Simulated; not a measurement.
# BiNa2, PBE0: a self-consistent calculation at fixed positions

Program: an electronic-structure code (development build), plane waves with its own PAW datasets. The cell is a known structure type with other elements put in, at an estimated volume. It was generated, and needn't be a real material.

## Input

Lengths are in Å, energies in eV and positions fractional. Keys for the starting density, mixing and convergence are left out.

```yaml
crystal:
  lattice:
    - [3.86894, 0.0, 0.0]
    - [-1.93447, 3.350602, 0.0]
    - [0.0, 0.0, 5.953616]
  atoms:
    - { symbol: Bi, position: [0.0, 0.0, 0.0] }
    - { symbol: Na, position: [0.33333, 0.66667, 0.25] }
    - { symbol: Na, position: [0.66667, 0.33333, 0.75] }
kpoints:
  mp_grid: { grid: [3, 3, 2], shift: [0, 0, 0] }
magnetization:
  spin_polarized: false
scf:
  occupations: { method: fermi_dirac }
hamiltonian:
  pseudopotentials: { kind: paw }
  xc: pbe0
basis:
  ecutwfc: 420
```

## Result

The hybrid ran on the mesh above. Its free energy and density were then corrected to a 5×5×3 mesh, by adding the change that a PBE run showed between the two meshes.

- Free energy: -15369.1667 eV per cell, -5123.0556 eV per atom (its zero depends on the PAW datasets)
- Valence electrons: 33
- k-points at the start of the run: 6
- Spin: not polarised

Electrons near each atom are the smooth valence density's integral over a sphere (radii in Å: Bi 1.40, Na 1.40). The spheres may overlap, only waves up to 11 Å⁻¹ are summed, and the values aren't ionic charges.

| Atom | Electrons |
|---|---|
| Bi 1 | 13.09 |
| Na 2 | 8.57 |
| Na 3 | 8.57 |

Long-wave Fourier components of the smooth valence density, as its integral over the cell times exp(-iG·r), in electrons:

| h k l | d, Å | Re | Im |
|---|---|---|---|
| 0 0 1 | 5.954 | 12.8 | 0.00 |
| 0 1 0 | 3.351 | 2.01 | 0.00 |
| 1 0 0 | 3.351 | 2.01 | 0.00 |
| 1 -1 0 | 3.351 | 2.01 | 0.00 |
| 0 0 2 | 2.977 | -5.62 | 0.00 |
| 0 1 1 | 2.920 | 18.9 | 0.00 |
| 0 1 -1 | 2.920 | -3.76 | 0.00 |
| 1 0 1 | 2.920 | -3.76 | 0.00 |
| 1 0 -1 | 2.920 | 18.9 | 0.00 |
| 1 -1 1 | 2.920 | 18.9 | 0.00 |
| 1 -1 -1 | 2.920 | -3.76 | 0.00 |
| 0 1 2 | 2.225 | 10.9 | 0.00 |
| 0 1 -2 | 2.225 | 10.9 | 0.00 |
| 1 0 2 | 2.225 | 10.9 | 0.00 |

A later search on this cell and these settings reached a state 28 meV per atom lower, so the state above isn't the ground state.
